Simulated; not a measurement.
# O8Os2In2, PBE +U: a self-consistent calculation at fixed positions

Program: an electronic-structure code (development build), plane waves with its own PAW datasets. The cell is a known structure type with other elements put in, then strained and with its atoms displaced. It was generated, and needn't be a real material.

## Input

Lengths are in Å, energies in eV and positions fractional. Keys for the starting density, mixing and convergence are left out.

```yaml
crystal:
  lattice:
    - [4.706041, 0.014667, -0.093469]
    - [0.017536, 5.811528, -0.042244]
    - [-0.224726, -0.038102, 5.22194]
  atoms:
    - { symbol: O, position: [0.192073, 0.124045, 0.621045] }
    - { symbol: O, position: [0.765588, 0.108196, 0.920253] }
    - { symbol: O, position: [0.743234, 0.895264, 0.357067] }
    - { symbol: O, position: [0.238131, 0.897983, 0.137525] }
    - { symbol: O, position: [0.26174, 0.421222, 0.051328] }
    - { symbol: O, position: [0.762365, 0.391799, 0.476558] }
    - { symbol: O, position: [0.719074, 0.615221, 0.892127] }
    - { symbol: O, position: [0.289214, 0.610668, 0.595672] }
    - { symbol: Os, position: [0.502656, 0.673129, 0.250801] }
    - { symbol: Os, position: [0.479974, 0.316064, 0.746861] }
    - { symbol: In, position: [0.990295, 0.164723, 0.226698] }
    - { symbol: In, position: [0.985646, 0.801896, 0.728491] }
kpoints:
  mp_grid: { grid: [4, 3, 4], shift: [0.0, 0.0, 0.0] }
magnetization:
  spin_polarized: false
scf:
  occupations: { method: tetrahedron }
  lower_state_search: "off"
hamiltonian:
  pseudopotentials: { kind: paw }
  xc: pbe
  hubbard:
    projectors: all-electron-ortho-atomic
    sites: [{ species: Os, l: d, u_eff: 0.79 }]
basis:
  ecutwfc: 420
```

## Result

- Free energy: -38492.4752 eV per cell, -3207.7063 eV per atom (its zero depends on the PAW datasets)
- Valence electrons: 106
- k-points at the start of the run: 26
- Spin: not polarised

Electrons near each atom are the smooth valence density's integral over a sphere (radii in Å: O 0.95, Os 1.40, In 1.40). The spheres may overlap, only waves up to 11 Å⁻¹ are summed, and the values aren't ionic charges.

| Atom | Electrons |
|---|---|
| O 1 | 5.71 |
| O 2 | 5.75 |
| O 3 | 5.80 |
| O 4 | 5.75 |
| O 5 | 5.66 |
| O 6 | 5.60 |
| O 7 | 5.69 |
| O 8 | 5.70 |
| Os 9 | 15.28 |
| Os 10 | 15.18 |
| In 11 | 12.03 |
| In 12 | 11.86 |

Eigenvalues of the Hubbard occupation matrices (for one spin):

- Os 9 5d: 0.41 0.43 0.58 0.70 0.85
- Os 10 5d: 0.42 0.43 0.55 0.67 0.89

Long-wave Fourier components of the smooth valence density, as its integral over the cell times exp(-iG·r), in electrons:

| h k l | d, Å | Re | Im |
|---|---|---|---|
| 0 1 0 | 5.811 | -3.10 | 1.00 |
| 0 0 1 | 5.216 | 0.38 | 1.97 |
| 1 0 0 | 4.698 | -4.22 | 0.62 |
| 0 1 -1 | 3.910 | -5.75 | 3.98 |
| 0 1 1 | 3.854 | 8.43 | -6.90 |
| 1 1 0 | 3.663 | 18.4 | 0.04 |
| 1 -1 0 | 3.644 | 20.7 | 3.98 |
| 1 0 -1 | 3.605 | -1.52 | -0.59 |
| 1 0 1 | 3.387 | 0.30 | -0.17 |
| 1 1 -1 | 3.083 | 26.5 | 4.62 |
| 1 -1 -1 | 3.044 | -27.3 | 1.07 |
| 1 -1 1 | 2.933 | 29.0 | 5.24 |
| 1 1 1 | 2.919 | -27.0 | -1.04 |
| 0 2 0 | 2.905 | -12.1 | -3.68 |

This state isn't known to be the ground state.
